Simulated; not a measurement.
# I4Tl2Ag2, r2SCAN: a self-consistent calculation at fixed positions

Program: an electronic-structure code (development build), plane waves with its own PAW datasets. The cell is strained, with displaced atoms. It was generated, and needn't be a real material.

## Input

Lengths are in Å, energies in eV and positions fractional. Keys for the starting density, mixing and convergence are left out.

```yaml
crystal:
  lattice:
    - [-4.194462, 4.100854, 3.908325]
    - [4.162695, -4.061261, 3.830631]
    - [4.186021, 4.05282, -3.865219]
  atoms:
    - { symbol: I, position: [0.695562, 0.194439, 0.87583] }
    - { symbol: I, position: [0.175828, 0.312139, 0.499027] }
    - { symbol: I, position: [0.324339, 0.825079, 0.152463] }
    - { symbol: I, position: [0.817798, 0.696059, 0.504355] }
    - { symbol: Tl, position: [0.251715, 0.251972, 0.999222] }
    - { symbol: Tl, position: [0.754643, 0.749316, 0.007019] }
    - { symbol: Ag, position: [0.243019, 0.758397, 0.513052] }
    - { symbol: Ag, position: [0.73924, 0.239235, 0.498904] }
kpoints:
  mp_grid: { grid: [3, 3, 3], shift: [0.5, 0.5, 0.0] }
magnetization:
  spin_polarized: false
scf:
  occupations: { method: fermi_dirac }
  lower_state_search: "off"
hamiltonian:
  pseudopotentials: { kind: paw }
  xc: r2scan
basis:
  ecutwfc: 500
```

## Result

- Free energy: -68241.3418 eV per cell, -8530.1677 eV per atom (its zero depends on the PAW datasets)
- Energy extrapolated to zero smearing: -68241.3418 eV per cell
- Valence electrons: 132
- k-points at the start of the run: 14
- Spin: not polarised

Electrons near each atom are the smooth valence density's integral over a sphere (radii in Å: I 1.40, Tl 1.40, Ag 1.40). The spheres may overlap, only waves up to 11 Å⁻¹ are summed, and the values aren't ionic charges.

| Atom | Electrons |
|---|---|
| I 1 | 15.11 |
| I 2 | 15.10 |
| I 3 | 15.12 |
| I 4 | 15.10 |
| Tl 5 | 11.14 |
| Tl 6 | 11.14 |
| Ag 7 | 17.94 |
| Ag 8 | 17.96 |

Long-wave Fourier components of the smooth valence density, as its integral over the cell times exp(-iG·r), in electrons:

| h k l | d, Å | Re | Im |
|---|---|---|---|
| 1 -1 0 | 5.839 | -21.4 | -1.01 |
| 0 0 1 | 5.827 | -22.8 | -0.51 |
| 1 0 -1 | 5.699 | -0.49 | -0.12 |
| 0 1 0 | 5.652 | 3.04 | -0.44 |
| 1 0 0 | 5.642 | 0.91 | 0.93 |
| 0 1 -1 | 5.584 | -3.23 | -0.54 |
| 1 -1 -1 | 4.174 | 14.1 | 0.22 |
| 1 -1 1 | 4.077 | 14.6 | 0.56 |
| 1 1 -1 | 3.869 | 2.34 | -3.62 |
| 2 -1 -1 | 3.368 | -28.8 | -1.55 |
| 1 0 -2 | 3.351 | 31.7 | 3.10 |
| 0 1 1 | 3.344 | 25.8 | -3.35 |
| 1 -2 0 | 3.336 | -32.5 | -2.10 |
| 2 -1 0 | 3.330 | 28.8 | 0.72 |

This state isn't known to be the ground state.
